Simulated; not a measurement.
# Zn13Fe, a composed functional: a self-consistent calculation at fixed positions

Program: an electronic-structure code (development build), plane waves with its own PAW datasets. The cell is a slab in vacuum. It was generated, and needn't be a real material.

## Input

Lengths are in Å, energies in eV and positions fractional. Keys for the starting density, mixing and convergence are left out.

```yaml
crystal:
  lattice:
    - [6.519216, 0.0, 0.0]
    - [-2.746164, 12.032893, 0.0]
    - [0.0, 0.0, 18.83788576]
  atoms:
    - { symbol: Zn, position: [0.845606, 0.756912, 0.52521836] }
    - { symbol: Fe, position: [0.955657, 0.963229, 0.45121836] }
    - { symbol: Zn, position: [0.012044, 0.343137, 0.53522197] }
    - { symbol: Zn, position: [0.673574, 0.20935, 0.50027585] }
    - { symbol: Zn, position: [0.309601, 0.061129, 0.50102795] }
    - { symbol: Zn, position: [0.336815, 0.476404, 0.54759935] }
    - { symbol: Zn, position: [0.024649, 0.590648, 0.51069755] }
    - { symbol: Zn, position: [0.700917, 0.405766, 0.51783615] }
    - { symbol: Zn, position: [0.650282, 0.956395, 0.54169716] }
    - { symbol: Zn, position: [0.958555, 0.122177, 0.53314477] }
    - { symbol: Zn, position: [0.232627, 0.816523, 0.49040296] }
    - { symbol: Zn, position: [0.596838, 0.591694, 0.47307301] }
    - { symbol: Zn, position: [0.442956, 0.719115, 0.54878164] }
    - { symbol: Zn, position: [0.301487, 0.28649, 0.46381862] }
kpoints:
  mp_grid: { grid: [3, 2, 1], shift: [0.5, 0.0, 0.0] }
magnetization:
  spin_polarized: false
scf:
  occupations: { method: cold, width: 0.0279 }
  lower_state_search: "off"
hamiltonian:
  pseudopotentials: { kind: paw }
  xc: { exchange: { slater: 0.7, b88: 0.3 }, correlation: lyp }
efield:
  axis: 3
  dipole_correction: true
  amplitude: -0.012
basis:
  ecutwfc: 420
```

## Result

- Free energy: -46630.2615 eV per cell, -3330.7330 eV per atom (its zero depends on the PAW datasets)
- Energy extrapolated to zero smearing: -46630.2627 eV per cell
- Valence electrons: 172
- k-points at the start of the run: 4
- Spin: not polarised

Electrons near each atom are the smooth valence density's integral over a sphere (radii in Å: Zn 1.40, Fe 1.40). The spheres may overlap, only waves up to 11 Å⁻¹ are summed, and the values aren't ionic charges.

| Atom | Electrons |
|---|---|
| Zn 1 | 11.20 |
| Fe 2 | 15.21 |
| Zn 3 | 11.35 |
| Zn 4 | 11.23 |
| Zn 5 | 11.09 |
| Zn 6 | 11.18 |
| Zn 7 | 11.02 |
| Zn 8 | 11.24 |
| Zn 9 | 11.03 |
| Zn 10 | 11.27 |
| Zn 11 | 11.13 |
| Zn 12 | 11.21 |
| Zn 13 | 11.21 |
| Zn 14 | 10.99 |

Long-wave Fourier components of the smooth valence density, as its integral over the cell times exp(-iG·r), in electrons:

| h k l | d, Å | Re | Im |
|---|---|---|---|
| 0 0 1 | 18.838 | -166 | 9.16 |
| 0 1 0 | 12.033 | 1.62 | 0.06 |
| 0 1 1 | 10.141 | -2.62 | -4.80 |
| 0 1 -1 | 10.141 | -0.24 | 5.17 |
| 0 0 2 | 9.419 | 151 | -17.2 |
| 0 1 2 | 7.417 | 3.01 | 8.34 |
| 0 1 -2 | 7.417 | -1.23 | -10.0 |
| 1 0 0 | 6.356 | 6.69 | 3.96 |
| 0 0 3 | 6.279 | -128 | 23.2 |
| 1 -1 0 | 6.221 | 14.4 | 8.05 |
| 1 0 1 | 6.022 | -8.49 | -6.53 |
| 1 0 -1 | 6.022 | -4.65 | -1.50 |
| 0 2 0 | 6.016 | 2.38 | 1.60 |
| 1 -1 1 | 5.907 | -23.2 | -13.5 |

This state isn't known to be the ground state.
